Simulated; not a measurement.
# Cu2S2, LDA: a self-consistent calculation at fixed positions

Program: an electronic-structure code (development build), plane waves with its own PAW datasets. The cell is a known structure type with other elements put in, at an estimated volume. It was generated, and needn't be a real material.

## Input

Lengths are in Å, energies in eV and positions fractional. Keys for the starting density, mixing and convergence are left out.

```yaml
crystal:
  lattice:
    - [4.98088741, 2.4904437, 2.4904437]
    - [2.4904437, 4.98088741, 2.4904437]
    - [2.4904437, 2.4904437, 4.98088741]
  atoms:
    - { symbol: Cu, position: [0.0, 0.0, 0.0], spin: 1.0 }
    - { symbol: Cu, position: [0.5, 0.5, 0.5], spin: 1.0 }
    - { symbol: S, position: [0.25, 0.25, 0.25] }
    - { symbol: S, position: [0.75, 0.75, 0.75] }
kpoints:
  mp_grid: { grid: [6, 6, 6], shift: [0.5, 0.5, 0.5] }
magnetization:
  spin_polarized: true
scf:
  occupations: { method: gaussian, width: 0.0159 }
hamiltonian:
  pseudopotentials: { kind: paw }
  xc: lda
basis:
  ecutwfc: 420
```

## Result

- Free energy: -14850.7519 eV per cell, -3712.6880 eV per atom (its zero depends on the PAW datasets)
- Energy extrapolated to zero smearing: -14850.7517 eV per cell
- Valence electrons: 50
- k-points at the start of the run: 28
- Spin: collinear, with every site's spin moment under 0.01 μB

Electrons near each atom are the smooth valence density's integral over a sphere (radii in Å: Cu 1.40, S 1.32). The spheres may overlap, only waves up to 11 Å⁻¹ are summed, and the values aren't ionic charges.

| Atom | Electrons |
|---|---|
| Cu 1 | 18.55 |
| Cu 2 | 18.55 |
| S 3 | 5.29 |
| S 4 | 5.29 |

Long-wave Fourier components of the smooth valence density, as its integral over the cell times exp(-iG·r), in electrons:

| h k l | d, Å | Re | Im |
|---|---|---|---|
| 0 1 1 | 2.876 | 23.7 | 0.00 |
| 1 0 1 | 2.876 | 23.7 | 0.00 |
| 1 1 0 | 2.876 | 23.7 | 0.00 |
| 2 2 2 | 2.876 | 23.7 | 0.00 |
| 1 1 2 | 2.490 | 29.8 | 0.00 |
| 2 1 1 | 2.490 | 29.8 | 0.00 |
| 1 2 1 | 2.490 | 29.8 | 0.00 |
| 1 0 -1 | 1.761 | 21.1 | 0.00 |
| 0 1 -1 | 1.761 | 21.1 | 0.00 |
| 1 -1 0 | 1.761 | 21.1 | 0.00 |
| 3 2 3 | 1.761 | 21.1 | 0.00 |
| 2 3 3 | 1.761 | 21.1 | 0.00 |
| 3 3 2 | 1.761 | 21.1 | 0.00 |
| 0 0 2 | 1.502 | 17.3 | 0.00 |

This state isn't known to be the ground state.
